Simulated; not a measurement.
# Rh3In3Tm3, r2SCAN +U: a self-consistent calculation at fixed positions

Program: an electronic-structure code (development build), plane waves with its own PAW datasets. The cell is strained, with displaced atoms. It was generated, and needn't be a real material.

## Input

Lengths are in Å, energies in eV and positions fractional. Keys for the starting density, mixing and convergence are left out.

```yaml
crystal:
  lattice:
    - [3.989517, 6.665161, 0.043607]
    - [-3.909969, 6.619234, 0.061462]
    - [-0.009092, 0.03089, 3.854503]
  atoms:
    - { symbol: Rh, position: [0.989919, 0.011289, 0.490641] }
    - { symbol: In, position: [0.735808, 0.274331, 0.978497] }
    - { symbol: In, position: [0.232312, 0.003126, 0.002943] }
    - { symbol: In, position: [0.994625, 0.749125, 0.996356] }
    - { symbol: Tm, position: [0.392568, 0.603833, 0.485126] }
    - { symbol: Tm, position: [0.580062, 0.013001, 0.481915] }
    - { symbol: Tm, position: [0.975612, 0.417263, 0.476464] }
    - { symbol: Rh, position: [0.33011, 0.324306, 0.987045] }
    - { symbol: Rh, position: [0.66854, 0.66215, 0.008344] }
kpoints:
  mp_grid: { grid: [3, 3, 5], shift: [0.0, 0.0, 0.0] }
magnetization:
  spin_polarized: false
scf:
  occupations: { method: fermi_dirac }
hamiltonian:
  pseudopotentials: { kind: paw }
  xc: r2scan
  hubbard:
    projectors: atomic
    sites:
      - { species: Rh, l: d, u_eff: 3.67 }
      - { species: Tm, l: f, u_eff: 3.09 }
basis:
  ecutwfc: 500
```

## Result

- Free energy: -74846.1977 eV per cell, -8316.2442 eV per atom (its zero depends on the PAW datasets)
- Energy extrapolated to zero smearing: -74845.9672 eV per cell
- Valence electrons: 159
- k-points at the start of the run: 23
- Spin: not polarised

Electrons near each atom are the smooth valence density's integral over a sphere (radii in Å: Rh 1.40, In 1.40, Tm 1.40). The spheres may overlap, only waves up to 11 Å⁻¹ are summed, and the values aren't ionic charges.

| Atom | Electrons |
|---|---|
| Rh 1 | 16.47 |
| In 2 | 11.53 |
| In 3 | 11.53 |
| In 4 | 11.49 |
| Tm 5 | 20.79 |
| Tm 6 | 20.78 |
| Tm 7 | 20.81 |
| Rh 8 | 16.31 |
| Rh 9 | 16.34 |

Eigenvalues of the Hubbard occupation matrices (for one spin):

- Rh 1 4d: 0.91 0.92 0.94 0.94 0.95
- Tm 5 4f: 0.32 1.00 1.00 1.00 1.00 1.00 1.00
- Tm 6 4f: 0.31 1.00 1.00 1.00 1.00 1.00 1.00
- Tm 7 4f: 0.31 1.00 1.00 1.00 1.00 1.00 1.00
- Rh 8 4d: 0.91 0.92 0.92 0.95 0.95
- Rh 9 4d: 0.91 0.92 0.92 0.94 0.95

Long-wave Fourier components of the smooth valence density, as its integral over the cell times exp(-iG·r), in electrons:

| h k l | d, Å | Re | Im |
|---|---|---|---|
| 1 0 0 | 6.825 | -1.90 | 1.54 |
| 0 1 0 | 6.754 | -3.97 | -1.25 |
| 1 1 0 | 6.641 | -1.68 | -2.59 |
| 1 -1 0 | 3.950 | 2.72 | 11.3 |
| 2 1 0 | 3.882 | 11.4 | -21.9 |
| 0 0 1 | 3.854 | -12.9 | -5.44 |
| 1 2 0 | 3.843 | 6.32 | 20.9 |
| 2 0 0 | 3.412 | 19.9 | 5.95 |
| 0 2 0 | 3.377 | 20.8 | -5.12 |
| 0 1 1 | 3.365 | -3.52 | 0.21 |
| 1 0 1 | 3.362 | -3.18 | -1.01 |
| 1 1 1 | 3.357 | -7.57 | 1.87 |
| 1 0 -1 | 3.350 | -4.11 | -0.33 |
| 0 1 -1 | 3.330 | -7.11 | -0.52 |

This state isn't known to be the ground state.
